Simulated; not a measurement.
# Se8Al4Li4, PBE: a self-consistent calculation at fixed positions

Program: an electronic-structure code (development build), plane waves with its own PAW datasets. The cell matches entry 4321118 of the Crystallography Open Database, at 1.043 times its volume per atom.

## Input

Lengths are in Å, energies in eV and positions fractional. Keys for the starting density, mixing and convergence are left out.

```yaml
crystal:
  lattice:
    - [6.919084, 0.0, 0.0]
    - [0.0, 8.382447, 0.0]
    - [0.0, 0.0, 6.615661]
  atoms:
    - { symbol: Se, position: [0.0637, 0.1152, 0.6337] }
    - { symbol: Se, position: [0.9363, 0.8848, 0.1337] }
    - { symbol: Se, position: [0.4363, 0.6152, 0.1337] }
    - { symbol: Se, position: [0.5637, 0.3848, 0.6337] }
    - { symbol: Se, position: [0.406, 0.1371, 0.1131] }
    - { symbol: Se, position: [0.594, 0.8629, 0.6131] }
    - { symbol: Se, position: [0.094, 0.6371, 0.6131] }
    - { symbol: Se, position: [0.906, 0.3629, 0.1131] }
    - { symbol: Al, position: [0.0735, 0.1256, 0.0] }
    - { symbol: Al, position: [0.9265, 0.8744, 0.5] }
    - { symbol: Al, position: [0.4265, 0.6256, 0.5] }
    - { symbol: Al, position: [0.5735, 0.3744, 0.0] }
    - { symbol: Li, position: [0.0849, 0.6188, 0.003] }
    - { symbol: Li, position: [0.9151, 0.3812, 0.503] }
    - { symbol: Li, position: [0.4151, 0.1188, 0.503] }
    - { symbol: Li, position: [0.5849, 0.8812, 0.003] }
kpoints:
  mp_grid: { grid: [3, 2, 3], shift: [0.5, 0.0, 0.5] }
magnetization:
  spin_polarized: false
scf:
  occupations: { method: fermi_dirac }
  lower_state_search: "off"
hamiltonian:
  pseudopotentials: { kind: paw }
  xc: pbe
basis:
  ecutwfc: 420
```

## Result

- Free energy: -46738.9097 eV per cell, -2921.1819 eV per atom (its zero depends on the PAW datasets)
- Energy extrapolated to zero smearing: -46738.9097 eV per cell
- Valence electrons: 152
- k-points at the start of the run: 8
- Spin: not polarised

Electrons near each atom are the smooth valence density's integral over a sphere (radii in Å: Se 1.40, Al 1.40, Li 1.40). The spheres may overlap, only waves up to 11 Å⁻¹ are summed, and the values aren't ionic charges.

| Atom | Electrons |
|---|---|
| Se 1 | 15.16 |
| Se 2 | 15.16 |
| Se 3 | 15.16 |
| Se 4 | 15.16 |
| Se 5 | 15.16 |
| Se 6 | 15.16 |
| Se 7 | 15.16 |
| Se 8 | 15.16 |
| Al 9 | 2.20 |
| Al 10 | 2.20 |
| Al 11 | 2.20 |
| Al 12 | 2.20 |
| Li 13 | 2.71 |
| Li 14 | 2.71 |
| Li 15 | 2.71 |
| Li 16 | 2.71 |

Long-wave Fourier components of the smooth valence density, as its integral over the cell times exp(-iG·r), in electrons:

| h k l | d, Å | Re | Im |
|---|---|---|---|
| 1 1 0 | 5.336 | 6.50 | 0.00 |
| 1 -1 0 | 5.336 | 6.50 | 0.00 |
| 0 1 1 | 5.193 | 0.00 | -5.52 |
| 0 1 -1 | 5.193 | 0.00 | -5.52 |
| 0 2 0 | 4.191 | -0.84 | 0.00 |
| 1 1 1 | 4.153 | -0.84 | -2.35 |
| 1 1 -1 | 4.153 | 0.84 | -2.35 |
| 1 -1 1 | 4.153 | -0.84 | -2.35 |
| 1 -1 -1 | 4.153 | 0.84 | -2.35 |
| 1 2 0 | 3.585 | -51.1 | 0.00 |
| 1 -2 0 | 3.585 | 51.1 | 0.00 |
| 2 0 0 | 3.459 | 56.8 | 0.00 |
| 0 0 2 | 3.308 | 12.1 | -92.4 |
| 2 1 0 | 3.198 | 13.9 | 0.00 |

This state isn't known to be the ground state.
